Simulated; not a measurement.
# BiN2Th2, LDA: a self-consistent calculation at fixed positions

Program: an electronic-structure code (development build), plane waves with its own PAW datasets. The cell is strained, with displaced atoms. It was generated, and needn't be a real material.

## Input

Lengths are in Å, energies in eV and positions fractional. Keys for the starting density, mixing and convergence are left out.

```yaml
crystal:
  lattice:
    - [-0.024878, 4.176971, -0.036608]
    - [4.17721, -0.024878, -0.094991]
    - [2.234911, 2.137225, -6.899921]
  atoms:
    - { symbol: Bi, position: [0.019033, 0.993575, 0.987912] }
    - { symbol: "N", position: [0.222685, 0.730115, 0.501664] }
    - { symbol: "N", position: [0.716361, 0.276288, 0.497645] }
    - { symbol: Th, position: [0.334741, 0.345409, 0.282069] }
    - { symbol: Th, position: [0.636555, 0.62628, 0.699734] }
kpoints:
  mp_grid: { grid: [5, 5, 3], shift: [0.5, 0.5, 0.5] }
magnetization:
  spin_polarized: false
scf:
  occupations: { method: gaussian, width: 0.0648 }
  lower_state_search: "off"
hamiltonian:
  pseudopotentials: { kind: paw }
  xc: lda
basis:
  ecutwfc: 420
```

## Result

- Free energy: -38583.4507 eV per cell, -7716.6901 eV per atom (its zero depends on the PAW datasets)
- Energy extrapolated to zero smearing: -38583.4444 eV per cell
- Valence electrons: 49
- k-points at the start of the run: 38
- Spin: not polarised

Electrons near each atom are the smooth valence density's integral over a sphere (radii in Å: Bi 1.40, N 1.02, Th 1.40). The spheres may overlap, only waves up to 11 Å⁻¹ are summed, and the values aren't ionic charges.

| Atom | Electrons |
|---|---|
| Bi 1 | 12.98 |
| N 2 | 4.69 |
| N 3 | 4.69 |
| Th 4 | 8.46 |
| Th 5 | 8.53 |

Long-wave Fourier components of the smooth valence density, as the integral over the cell of the density times exp(-iG·r), in electrons:

| h k l | d, Å | Re | Im |
|---|---|---|---|
| 0 0 1 | 6.828 | -1.32 | 0.71 |
| 0 1 1 | 4.044 | 4.37 | 0.12 |
| 1 0 1 | 4.014 | 2.96 | -1.56 |
| 1 0 0 | 3.974 | 3.09 | -1.88 |
| 0 1 0 | 3.941 | 1.49 | -0.22 |
| 0 0 2 | 3.414 | 8.26 | 0.42 |
| 0 1 2 | 3.149 | 15.1 | 3.19 |
| 1 0 2 | 3.106 | 15.2 | 1.69 |
| 1 0 -1 | 3.050 | 15.3 | -1.31 |
| 0 1 -1 | 3.008 | 16.0 | -0.07 |
| 1 -1 0 | 2.971 | 8.58 | -2.69 |
| 1 1 1 | 2.934 | 8.16 | 0.54 |
| 1 -1 -1 | 2.744 | 11.0 | -0.22 |
| 1 1 2 | 2.741 | 11.7 | 1.16 |

This state isn't known to be the ground state.
